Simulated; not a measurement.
# Fe2O4, PBEsol: a self-consistent calculation at fixed positions

Program: an electronic-structure code (development build), plane waves with its own PAW datasets. The cell is a known structure type with other elements put in, at an estimated volume. It was generated, and needn't be a real material.

## Input

Lengths are in Å, energies in eV and positions fractional. Keys for the starting density, mixing and convergence are left out.

```yaml
crystal:
  lattice:
    - [4.60597134, 0.0, 0.0]
    - [0.0, 4.60597134, 0.0]
    - [0.0, 0.0, 3.02774299]
  atoms:
    - { symbol: Fe, position: [0.0, 0.0, 0.0], spin: 4.0 }
    - { symbol: Fe, position: [0.5, 0.5, 0.5], spin: -4.0 }
    - { symbol: O, position: [0.304, 0.304, 0.0] }
    - { symbol: O, position: [0.696, 0.696, 0.0] }
    - { symbol: O, position: [0.804, 0.196, 0.5] }
    - { symbol: O, position: [0.196, 0.804, 0.5] }
kpoints:
  mp_grid: { grid: [4, 4, 6], shift: [0.5, 0.5, 0.5] }
magnetization:
  spin_polarized: true
scf:
  occupations: { method: gaussian, width: 0.0166 }
hamiltonian:
  pseudopotentials: { kind: paw }
  xc: pbesol
basis:
  ecutwfc: 420
```

## Result

- Free energy: -11137.2267 eV per cell, -1856.2045 eV per atom (its zero depends on the PAW datasets)
- Energy extrapolated to zero smearing: -11137.2265 eV per cell
- Valence electrons: 56
- k-points at the start of the run: 18
- Spin: collinear
- Total spin moment of the cell: about 0.0 μB

Electrons near each atom are the smooth valence density's integral over a sphere (radii in Å: Fe 1.40, O 0.95). The spheres may overlap, only waves up to 11 Å⁻¹ are summed, and the values aren't ionic charges. The spin moments are the program's own, from other spheres that don't overlap.

| Atom | Electrons | Spin moment, μB |
|---|---|---|
| Fe 1 | 16.11 | 2.42 |
| Fe 2 | 16.11 | -2.42 |
| O 3 | 5.54 | -0.06 |
| O 4 | 5.54 | -0.06 |
| O 5 | 5.55 | 0.06 |
| O 6 | 5.55 | 0.06 |

Long-wave Fourier components of the smooth valence density, as its integral over the cell times exp(-iG·r), in electrons:

| h k l | d, Å | Re | Im |
|---|---|---|---|
| 1 1 0 | 3.257 | 25.3 | 0.00 |
| 1 -1 0 | 3.257 | 25.3 | 0.00 |
| 0 1 1 | 2.530 | 15.0 | 0.00 |
| 0 1 -1 | 2.530 | 15.0 | 0.00 |
| 1 0 1 | 2.530 | 15.0 | 0.00 |
| 1 0 -1 | 2.530 | 15.0 | 0.00 |
| 0 2 0 | 2.303 | 8.00 | 0.00 |
| 2 0 0 | 2.303 | 8.00 | 0.00 |
| 1 1 1 | 2.217 | -12.0 | 0.00 |
| 1 1 -1 | 2.217 | -12.0 | 0.00 |
| 1 -1 1 | 2.217 | 12.0 | 0.00 |
| 1 -1 -1 | 2.217 | 12.0 | 0.00 |
| 1 2 0 | 2.060 | 7.28 | 0.00 |
| 1 -2 0 | 2.060 | -7.28 | 0.00 |

This state isn't known to be the ground state.
